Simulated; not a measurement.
# Zr4Sb2S2, a composed functional: a self-consistent calculation at fixed positions

Program: an electronic-structure code (development build), plane waves with its own PAW datasets. The cell is a known structure type with other elements put in, at an estimated volume. It was generated, and needn't be a real material.

## Input

Lengths are in Å, energies in eV and positions fractional. Keys for the starting density, mixing and convergence are left out.

```yaml
crystal:
  lattice:
    - [1.882099, 3.259888, 0.0]
    - [-1.882099, 3.259888, 0.0]
    - [0.0, 0.0, 13.422976]
  atoms:
    - { symbol: Zr, position: [0.33333, 0.33334, 0.099] }
    - { symbol: Zr, position: [0.66666, 0.66667, 0.599] }
    - { symbol: Zr, position: [0.33333, 0.33334, 0.401] }
    - { symbol: Zr, position: [0.66667, 0.66667, 0.901] }
    - { symbol: Sb, position: [0.0, 0.0, 0.0] }
    - { symbol: Sb, position: [0.0, 0.0, 0.5] }
    - { symbol: S, position: [0.66667, 0.66666, 0.25] }
    - { symbol: S, position: [0.33334, 0.33333, 0.75] }
kpoints:
  mp_grid: { grid: [6, 6, 2], shift: [0.0, 0.0, 0.0] }
magnetization:
  spin_polarized: false
scf:
  occupations: { method: fermi_dirac }
  lower_state_search: "off"
hamiltonian:
  pseudopotentials: { kind: paw }
  xc: { exchange: r2scan, correlation: pbe }
basis:
  ecutwfc: 500
```

## Result

- Free energy: -31590.3332 eV per cell, -3948.7916 eV per atom (its zero depends on the PAW datasets)
- Energy extrapolated to zero smearing: -31590.2724 eV per cell
- Valence electrons: 90
- k-points at the start of the run: 14
- Spin: not polarised

Electrons near each atom are the smooth valence density's integral over a sphere (radii in Å: Zr 1.40, Sb 1.40, S 1.32). The spheres may overlap, only waves up to 11 Å⁻¹ are summed, and the values aren't ionic charges.

| Atom | Electrons |
|---|---|
| Zr 1 | 10.27 |
| Zr 2 | 10.27 |
| Zr 3 | 10.27 |
| Zr 4 | 10.27 |
| Sb 5 | 14.12 |
| Sb 6 | 14.12 |
| S 7 | 5.30 |
| S 8 | 5.30 |

Long-wave Fourier components of the smooth valence density, as its integral over the cell times exp(-iG·r), in electrons:

| h k l | d, Å | Re | Im |
|---|---|---|---|
| 0 0 2 | 6.712 | 29.4 | 0.00 |
| 0 0 4 | 3.356 | 5.13 | 0.00 |
| 0 1 0 | 3.260 | 3.22 | 0.00 |
| 1 0 0 | 3.260 | 3.22 | 0.00 |
| 1 1 0 | 3.260 | 3.22 | 0.00 |
| 0 1 1 | 3.168 | -7.56 | 0.00 |
| 0 1 -1 | 3.168 | 7.56 | 0.00 |
| 1 0 1 | 3.168 | -7.56 | 0.00 |
| 1 0 -1 | 3.168 | 7.56 | 0.00 |
| 1 1 1 | 3.168 | 7.56 | 0.00 |
| 1 1 -1 | 3.168 | -7.56 | 0.00 |
| 0 1 2 | 2.932 | 16.2 | 0.00 |
| 0 1 -2 | 2.932 | 16.2 | 0.00 |
| 1 0 2 | 2.932 | 16.2 | 0.00 |

This state isn't known to be the ground state.
